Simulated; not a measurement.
# S4O12, r2SCAN: a self-consistent calculation at fixed positions

Program: an electronic-structure code (development build), plane waves with its own PAW datasets. The cell is a known structure type with other elements put in, then strained and with its atoms displaced. It was generated, and needn't be a real material.

## Input

Lengths are in Å, energies in eV and positions fractional. Keys for the starting density, mixing and convergence are left out.

```yaml
crystal:
  lattice:
    - [5.030641, 0.076855, -0.025987]
    - [0.069254, 4.5512, -0.062815]
    - [-0.15813, -0.116315, 8.199518]
  atoms:
    - { symbol: S, position: [0.250155, 0.999085, 0.109401] }
    - { symbol: S, position: [0.268624, 0.517693, 0.393831] }
    - { symbol: S, position: [0.751984, 0.984915, 0.903606] }
    - { symbol: S, position: [0.767829, 0.459276, 0.589504] }
    - { symbol: O, position: [0.400938, 0.307961, 0.234098] }
    - { symbol: O, position: [0.060363, 0.807184, 0.272704] }
    - { symbol: O, position: [0.60888, 0.695604, 0.751327] }
    - { symbol: O, position: [0.905993, 0.204502, 0.723919] }
    - { symbol: O, position: [0.94648, 0.228137, 0.050922] }
    - { symbol: O, position: [0.548971, 0.733586, 0.450649] }
    - { symbol: O, position: [0.056642, 0.761386, 0.936411] }
    - { symbol: O, position: [0.432893, 0.26339, 0.541389] }
    - { symbol: O, position: [0.411321, 0.209529, 0.88764] }
    - { symbol: O, position: [0.096254, 0.726986, 0.58413] }
    - { symbol: O, position: [0.608057, 0.782785, 0.093718] }
    - { symbol: O, position: [0.944036, 0.249516, 0.418074] }
kpoints:
  mp_grid: { grid: [4, 4, 3], shift: [0.5, 0.5, 0.0] }
magnetization:
  spin_polarized: false
scf:
  occupations: { method: fermi_dirac }
  lower_state_search: "off"
hamiltonian:
  pseudopotentials: { kind: paw }
  xc: r2scan
basis:
  ecutwfc: 500
```

## Result

- Free energy: -10409.6740 eV per cell, -650.6046 eV per atom (its zero depends on the PAW datasets)
- Energy extrapolated to zero smearing: -10409.6182 eV per cell
- Valence electrons: 96
- k-points at the start of the run: 24
- Spin: not polarised

Electrons near each atom are the smooth valence density's integral over a sphere (radii in Å: S 1.32, O 0.95). The spheres may overlap, only waves up to 11 Å⁻¹ are summed, and the values aren't ionic charges.

| Atom | Electrons |
|---|---|
| S 1 | 5.45 |
| S 2 | 6.06 |
| S 3 | 5.65 |
| S 4 | 5.84 |
| O 5 | 5.62 |
| O 6 | 5.45 |
| O 7 | 5.50 |
| O 8 | 5.57 |
| O 9 | 5.52 |
| O 10 | 5.54 |
| O 11 | 5.49 |
| O 12 | 5.50 |
| O 13 | 5.33 |
| O 14 | 5.36 |
| O 15 | 5.38 |
| O 16 | 5.43 |

Long-wave Fourier components of the smooth valence density, as its integral over the cell times exp(-iG·r), in electrons:

| h k l | d, Å | Re | Im |
|---|---|---|---|
| 0 0 1 | 8.196 | -2.43 | 0.08 |
| 1 0 0 | 5.027 | 1.74 | -0.07 |
| 0 1 0 | 4.548 | 1.56 | -0.25 |
| 1 0 -1 | 4.332 | 12.8 | 1.68 |
| 1 0 1 | 4.241 | -8.71 | 1.54 |
| 0 0 2 | 4.098 | 8.36 | 0.21 |
| 0 1 -1 | 4.024 | 13.3 | 1.11 |
| 0 1 1 | 3.931 | 14.4 | 0.50 |
| 1 1 0 | 3.424 | 3.04 | 0.46 |
| 1 -1 0 | 3.324 | 6.22 | 0.77 |
| 1 0 -2 | 3.214 | -1.29 | -0.39 |
| 1 1 -1 | 3.202 | -6.11 | 1.09 |
| 1 0 2 | 3.140 | 3.16 | -0.41 |
| 1 1 1 | 3.119 | -2.72 | 0.70 |

This state isn't known to be the ground state.
